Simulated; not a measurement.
# Sr2Fe2O4, PBE +U: a self-consistent calculation at fixed positions

Program: an electronic-structure code (development build), plane waves with its own PAW datasets. The cell is a slab in vacuum. It was generated, and needn't be a real material.

## Input

Lengths are in Å, energies in eV and positions fractional. Keys for the starting density, mixing and convergence are left out.

```yaml
crystal:
  lattice:
    - [5.292508, 0.0, 0.0]
    - [-0.011272, -3.993603, 0.0]
    - [0.0, 0.0, 16.649913]
  atoms:
    - { symbol: Sr, position: [0.657447, 0.491199, 0.035659] }
    - { symbol: Sr, position: [0.998288, 0.51269, 0.19248] }
    - { symbol: Fe, position: [0.092962, 0.970336, 0.0305] }
    - { symbol: Fe, position: [0.533769, 0.037816, 0.200362] }
    - { symbol: O, position: [0.807182, 0.974611, 0.10946] }
    - { symbol: O, position: [0.306651, 0.99602, 0.27761] }
    - { symbol: O, position: [0.147462, 0.533022, 0.052215] }
    - { symbol: O, position: [0.575138, 0.53477, 0.181518] }
kpoints:
  mp_grid: { grid: [4, 5, 1], shift: [0.5, 0.5, 0.0] }
magnetization:
  spin_polarized: true
scf:
  occupations: { method: fermi_dirac, width: 0.02 }
hamiltonian:
  pseudopotentials: { kind: paw }
  xc: pbe
  hubbard:
    projectors: all-electron-ortho-atomic
    sites: [{ species: Fe, l: d, u: 3.33, j: 0.49 }]
basis:
  ecutwfc: 420
```

## Result

- Free energy: -18317.7694 eV per cell, -2289.7212 eV per atom (its zero depends on the PAW datasets)
- Energy extrapolated to zero smearing: -18317.7691 eV per cell
- Valence electrons: 76
- k-points at the start of the run: 10
- Spin: collinear
- Total spin moment of the cell: about 0.0 μB

Electrons near each atom are the smooth valence density's integral over a sphere (radii in Å: Sr 1.40, Fe 1.40, O 0.95). The spheres may overlap, only waves up to 11 Å⁻¹ are summed, and the values aren't ionic charges. The spin moments are the program's own, from other spheres that don't overlap.

| Atom | Electrons | Spin moment, μB |
|---|---|---|
| Sr 1 | 8.14 | 0.01 |
| Sr 2 | 8.16 | 0.00 |
| Fe 3 | 15.71 | -2.69 |
| Fe 4 | 15.94 | 2.51 |
| O 5 | 5.69 | -0.06 |
| O 6 | 5.53 | 0.14 |
| O 7 | 5.66 | -0.06 |
| O 8 | 5.67 | -0.01 |

Long-wave Fourier components of the smooth valence density, as its integral over the cell times exp(-iG·r), in electrons:

| h k l | d, Å | Re | Im |
|---|---|---|---|
| 0 0 1 | 16.650 | 44.7 | -46.3 |
| 0 0 2 | 8.325 | -0.43 | -35.8 |
| 0 0 3 | 5.550 | -2.34 | -3.93 |
| 1 0 0 | 5.293 | -0.28 | -0.72 |
| 1 0 1 | 5.044 | 10.6 | 10.0 |
| 1 0 -1 | 5.044 | 7.27 | -8.04 |
| 1 0 2 | 4.466 | 28.0 | -3.68 |
| 1 0 -2 | 4.466 | 13.2 | -3.20 |
| 0 0 4 | 4.162 | 18.0 | -0.73 |
| 0 1 0 | 3.994 | 13.1 | 2.73 |
| 0 1 1 | 3.884 | 4.32 | -5.88 |
| 0 1 -1 | 3.884 | 4.37 | 12.7 |
| 1 0 3 | 3.830 | 17.4 | -28.6 |
| 1 0 -3 | 3.830 | 13.1 | 1.75 |

This state isn't known to be the ground state.
